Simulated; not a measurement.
# PdRb2Br6, r2SCAN: a self-consistent calculation at fixed positions

Program: an electronic-structure code (development build), plane waves with its own PAW datasets. The cell is strained, with displaced atoms. It was generated, and needn't be a real material.

## Input

Lengths are in Å, energies in eV and positions fractional. Keys for the starting density, mixing and convergence are left out.

```yaml
crystal:
  lattice:
    - [0.026737, 4.964002, 4.952607]
    - [4.954166, -0.017358, 4.996701]
    - [4.957218, 5.011149, -0.02041]
  atoms:
    - { symbol: Pd, position: [0.981484, 0.998681, 0.002934] }
    - { symbol: Rb, position: [0.249763, 0.249218, 0.244978] }
    - { symbol: Rb, position: [0.737189, 0.752744, 0.766975] }
    - { symbol: Br, position: [0.747709, 0.267436, 0.249423] }
    - { symbol: Br, position: [0.238238, 0.748244, 0.267672] }
    - { symbol: Br, position: [0.269396, 0.744277, 0.748666] }
    - { symbol: Br, position: [0.764872, 0.236253, 0.754426] }
    - { symbol: Br, position: [0.25185, 0.241351, 0.758185] }
    - { symbol: Br, position: [0.754374, 0.73674, 0.266924] }
kpoints:
  mp_grid: { grid: [3, 3, 3], shift: [0.5, 0.5, 0.0] }
magnetization:
  spin_polarized: false
scf:
  occupations: { method: cold, width: 0.0218 }
  lower_state_search: "off"
hamiltonian:
  pseudopotentials: { kind: paw }
  xc: r2scan
basis:
  ecutwfc: 500
```

## Result

- Free energy: -30308.4704 eV per cell, -3367.6078 eV per atom (its zero depends on the PAW datasets)
- Energy extrapolated to zero smearing: -30308.4704 eV per cell
- Valence electrons: 78
- k-points at the start of the run: 14
- Spin: not polarised

Electrons near each atom are the smooth valence density's integral over a sphere (radii in Å: Pd 1.40, Rb 1.40, Br 1.40). The spheres may overlap, only waves up to 11 Å⁻¹ are summed, and the values aren't ionic charges.

| Atom | Electrons |
|---|---|
| Pd 1 | 17.33 |
| Rb 2 | 7.47 |
| Rb 3 | 7.47 |
| Br 4 | 6.07 |
| Br 5 | 6.07 |
| Br 6 | 6.08 |
| Br 7 | 6.19 |
| Br 8 | 6.07 |
| Br 9 | 6.11 |

Long-wave Fourier components of the smooth valence density, as its integral over the cell times exp(-iG·r), in electrons:

| h k l | d, Å | Re | Im |
|---|---|---|---|
| 0 0 1 | 5.771 | 15.9 | -0.29 |
| 0 1 0 | 5.766 | 15.3 | 0.19 |
| 1 1 1 | 5.740 | 15.2 | 1.58 |
| 1 0 0 | 5.699 | 15.3 | 1.75 |
| 1 0 1 | 4.996 | 12.0 | 0.76 |
| 1 1 0 | 4.984 | 12.0 | 0.40 |
| 0 1 1 | 4.942 | 12.1 | 0.41 |
| 0 1 -1 | 3.552 | 15.4 | -1.65 |
| 1 1 2 | 3.524 | 15.1 | 1.28 |
| 1 2 1 | 3.518 | 15.2 | 2.13 |
| 2 1 1 | 3.506 | 14.8 | 2.90 |
| 1 -1 0 | 3.503 | 15.2 | 1.78 |
| 1 0 -1 | 3.501 | 15.0 | 2.94 |
| 1 0 2 | 3.023 | 10.8 | 0.97 |

This state isn't known to be the ground state.
